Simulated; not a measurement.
# Zn2H2O8, PBE: a self-consistent calculation at fixed positions

Program: an electronic-structure code (development build), plane waves with its own PAW datasets. The cell is a known structure type with other elements put in, at an estimated volume. It was generated, and needn't be a real material.

## Input

Lengths are in Å, energies in eV and positions fractional. Keys for the starting density, mixing and convergence are left out.

```yaml
crystal:
  lattice:
    - [4.490624, 0.0, 0.0]
    - [0.0, 5.473596, 0.0]
    - [-0.052043, 0.0, 4.714188]
  atoms:
    - { symbol: Zn, position: [0.5, 0.68733, 0.25] }
    - { symbol: Zn, position: [0.5, 0.31267, 0.75] }
    - { symbol: H, position: [0.0, 0.18063, 0.25] }
    - { symbol: H, position: [0.0, 0.81937, 0.75] }
    - { symbol: O, position: [0.24389, 0.35643, 0.38851] }
    - { symbol: O, position: [0.75611, 0.35643, 0.11149] }
    - { symbol: O, position: [0.75611, 0.64357, 0.61149] }
    - { symbol: O, position: [0.24389, 0.64357, 0.88851] }
    - { symbol: O, position: [0.1995, 0.89387, 0.47628] }
    - { symbol: O, position: [0.8005, 0.89387, 0.02372] }
    - { symbol: O, position: [0.8005, 0.10613, 0.52372] }
    - { symbol: O, position: [0.1995, 0.10613, 0.97628] }
kpoints:
  mp_grid: { grid: [4, 4, 4], shift: [0.5, 0.0, 0.5] }
magnetization:
  spin_polarized: false
scf:
  occupations: { method: fermi_dirac, width: 0.0624 }
  lower_state_search: "off"
hamiltonian:
  pseudopotentials: { kind: paw }
  xc: pbe
total_charge: 1
basis:
  ecutwfc: 420
```

## Result

- Free energy: -11183.8617 eV per cell, -931.9885 eV per atom (its zero depends on the PAW datasets)
- Energy extrapolated to zero smearing: -11183.7582 eV per cell
- Valence electrons: 73
- k-points at the start of the run: 24
- Spin: not polarised

Electrons near each atom are the smooth valence density's integral over a sphere (radii in Å: Zn 1.40, H 0.66, O 0.95). The spheres may overlap, only waves up to 11 Å⁻¹ are summed, and the values aren't ionic charges.

| Atom | Electrons |
|---|---|
| Zn 1 | 11.32 |
| Zn 2 | 11.32 |
| H 3 | 0.42 |
| H 4 | 0.42 |
| O 5 | 5.27 |
| O 6 | 5.27 |
| O 7 | 5.27 |
| O 8 | 5.27 |
| O 9 | 5.20 |
| O 10 | 5.20 |
| O 11 | 5.20 |
| O 12 | 5.20 |

Long-wave Fourier components of the smooth valence density, as its integral over the cell times exp(-iG·r), in electrons:

| h k l | d, Å | Re | Im |
|---|---|---|---|
| 0 1 0 | 5.474 | -3.82 | 0.00 |
| 1 0 0 | 4.490 | -11.0 | 0.00 |
| 0 1 1 | 3.572 | 7.81 | 0.00 |
| 0 1 -1 | 3.572 | -7.81 | 0.00 |
| 1 1 0 | 3.472 | 11.3 | 0.00 |
| 1 -1 0 | 3.472 | 11.3 | 0.00 |
| 1 1 -1 | 2.807 | 15.7 | 0.00 |
| 1 -1 -1 | 2.807 | -15.7 | 0.00 |
| 1 1 1 | 2.784 | -14.9 | 0.00 |
| 1 -1 1 | 2.784 | 14.9 | 0.00 |
| 0 2 0 | 2.737 | -11.7 | 0.00 |
| 0 2 1 | 2.367 | 0.08 | 0.00 |
| 0 2 -1 | 2.367 | -0.08 | 0.00 |
| 0 0 2 | 2.357 | 0.56 | 0.00 |

This state isn't known to be the ground state.
